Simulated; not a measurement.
# Si4Tb2, r2SCAN: a self-consistent calculation at fixed positions

Program: an electronic-structure code (development build), plane waves with its own PAW datasets. The cell is strained, with displaced atoms. It was generated, and needn't be a real material.

## Input

Lengths are in Å, energies in eV and positions fractional. Keys for the starting density, mixing and convergence are left out.

```yaml
crystal:
  lattice:
    - [6.222964, 3.252397, -0.168388]
    - [-2.070187, 3.245237, 0.111095]
    - [-0.150603, 0.051301, 4.184915]
  atoms:
    - { symbol: Si, position: [0.148316, 0.425548, 0.494588] }
    - { symbol: Si, position: [0.677326, 0.969252, 0.51111] }
    - { symbol: Si, position: [0.354014, 0.966258, 0.525789] }
    - { symbol: Si, position: [0.846221, 0.50311, 0.5272] }
    - { symbol: Tb, position: [0.00297, 0.974853, 0.029058] }
    - { symbol: Tb, position: [0.482356, 0.499262, 0.993319] }
kpoints:
  mp_grid: { grid: [3, 5, 4], shift: [0.5, 0.0, 0.5] }
magnetization:
  spin_polarized: false
scf:
  occupations: { method: gaussian, width: 0.0146 }
  lower_state_search: standard
hamiltonian:
  pseudopotentials: { kind: paw }
  xc: r2scan
basis:
  ecutwfc: 500
```

## Result

- Free energy: -22461.8389 eV per cell, -3743.6398 eV per atom (its zero depends on the PAW datasets)
- Energy extrapolated to zero smearing: -22461.8387 eV per cell
- Valence electrons: 54
- k-points at the start of the run: 30
- Spin: not polarised

Electrons near each atom are the smooth valence density's integral over a sphere (radii in Å: Si 1.40, Tb 1.40). The spheres may overlap, only waves up to 11 Å⁻¹ are summed, and the values aren't ionic charges.

| Atom | Electrons |
|---|---|
| Si 1 | 3.76 |
| Si 2 | 3.78 |
| Si 3 | 3.69 |
| Si 4 | 3.87 |
| Tb 5 | 16.93 |
| Tb 6 | 16.89 |

Long-wave Fourier components of the smooth valence density, as its integral over the cell times exp(-iG·r), in electrons:

| h k l | d, Å | Re | Im |
|---|---|---|---|
| 1 0 0 | 6.990 | 0.49 | -1.81 |
| 0 0 1 | 4.176 | 20.0 | -1.21 |
| 0 1 0 | 3.831 | -0.02 | 2.05 |
| 1 0 -1 | 3.659 | -0.18 | 1.15 |
| 1 0 1 | 3.516 | -0.47 | -4.91 |
| 2 0 0 | 3.495 | 23.1 | 2.64 |
| 1 -1 0 | 3.485 | 22.7 | -0.10 |
| 1 1 0 | 3.246 | 20.8 | 2.44 |
| 0 1 1 | 2.903 | -0.13 | -0.69 |
| 1 -1 -1 | 2.776 | 23.1 | 0.56 |
| 0 1 -1 | 2.749 | -0.58 | 3.96 |
| 2 0 -1 | 2.742 | 22.7 | 3.48 |
| 2 -1 0 | 2.697 | 0.27 | -4.24 |
| 2 0 1 | 2.623 | 20.8 | 0.28 |

This state isn't known to be the ground state.
